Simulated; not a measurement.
# Si2Cu2Gd, r2SCAN +U with spin-orbit coupling: a self-consistent calculation at fixed positions

Program: an electronic-structure code (development build), plane waves with its own PAW datasets. The cell is a crystal's, with a point defect. It was generated, and needn't be a real material.

## Input

Lengths are in Å, energies in eV and positions fractional. Keys for the starting density, mixing and convergence are left out.

```yaml
crystal:
  lattice:
    - [-0.012649, 3.81642, 0.001364]
    - [3.806901, -0.012649, 0.003394]
    - [1.892802, 1.900148, -4.850657]
  atoms:
    - { symbol: Si, position: [0.738537, 0.230707, 0.514765] }
    - { symbol: Cu, position: [0.296838, 0.743757, 0.463106], spin: 1, spin_axis: [-0.00331, 0.99999, 0.00036] }
    - { symbol: Si, position: [0.352901, 0.381757, 0.267813] }
    - { symbol: Cu, position: [0.677294, 0.671654, 0.691432], spin: 1, spin_axis: [-0.00331, 0.99999, 0.00036] }
    - { symbol: Gd, position: [0.996846, 0.968528, 0.991801], spin: 7, spin_axis: [-0.00331, 0.99999, 0.00036] }
kpoints:
  mp_grid: { grid: [5, 5, 4], shift: [0.5, 0.5, 0.0] }
magnetization:
  noncollinear: true
  spin_orbit: true
scf:
  occupations: { method: fermi_dirac }
hamiltonian:
  pseudopotentials: { kind: paw_fr }
  xc: r2scan
  hubbard:
    projectors: all-electron-ortho-atomic
    sites:
      - { species: Cu, l: d, u_eff: 5.13 }
      - { species: Gd, l: f, u_eff: 7.25 }
basis:
  ecutwfc: 500
```

## Result

- Free energy: -23862.5628 eV per cell, -4772.5126 eV per atom (its zero depends on the PAW datasets)
- Energy extrapolated to zero smearing: -23862.5415 eV per cell
- Valence electrons: 64
- k-points at the start of the run: 100
- Spin: spinor wavefunctions
- Total spin moment of the cell: about (0.0, 7.2, 0.0) μB

Electrons near each atom are the smooth valence density's integral over a sphere (radii in Å: Si 1.40, Cu 1.40, Gd 1.40). The spheres may overlap, only waves up to 11 Å⁻¹ are summed, and the values aren't ionic charges. The spin moments are the program's own, under a smooth weight round each atom that overlaps its neighbours', so an atom can show some of a neighbour's spin and they needn't add up to the total.

| Atom | Electrons | Spin moment (x, y, z), μB |
|---|---|---|
| Si 1 | 4.41 | 0.00, -0.02, 0.00 |
| Cu 2 | 19.60 | 0.00, 0.00, 0.00 |
| Si 3 | 4.26 | 0.00, -0.02, 0.00 |
| Cu 4 | 19.54 | 0.00, 0.01, 0.00 |
| Gd 5 | 15.81 | -0.02, 6.81, 0.00 |

Eigenvalues of the Hubbard occupation matrices (spin and orbital together):

- Cu 2 3d: 0.96 0.96 0.97 0.97 0.98 0.98 0.98 0.98 0.99 0.99
- Cu 4 3d: 0.96 0.96 0.97 0.97 0.98 0.98 0.98 0.99 0.99 0.99
- Gd 5 4f: 0.00 0.00 0.00 0.00 0.00 0.00 0.00 1.00 1.00 1.00 1.00 1.00 1.00 1.00

Long-wave Fourier components of the smooth valence density, as its integral over the cell times exp(-iG·r), in electrons:

| h k l | d, Å | Re | Im |
|---|---|---|---|
| 0 0 1 | 4.853 | -11.3 | 10.5 |
| 1 0 0 | 3.553 | -0.72 | -0.38 |
| 1 0 1 | 3.551 | 0.91 | 4.47 |
| 0 1 0 | 3.546 | 2.58 | 29.1 |
| 0 1 1 | 3.542 | 4.44 | -21.1 |
| 1 -1 0 | 2.704 | 9.93 | 2.66 |
| 1 1 1 | 2.686 | 8.48 | -0.80 |
| 1 0 -1 | 2.469 | 28.9 | 11.5 |
| 0 1 -1 | 2.467 | 19.3 | -9.93 |
| 1 0 2 | 2.467 | 23.5 | -15.9 |
| 0 1 2 | 2.463 | 14.6 | 9.31 |
| 0 0 2 | 2.426 | 10.3 | -2.05 |
| 1 -1 1 | 2.363 | 17.0 | 9.32 |
| 1 -1 -1 | 2.361 | 13.9 | -20.2 |

This state isn't known to be the ground state.
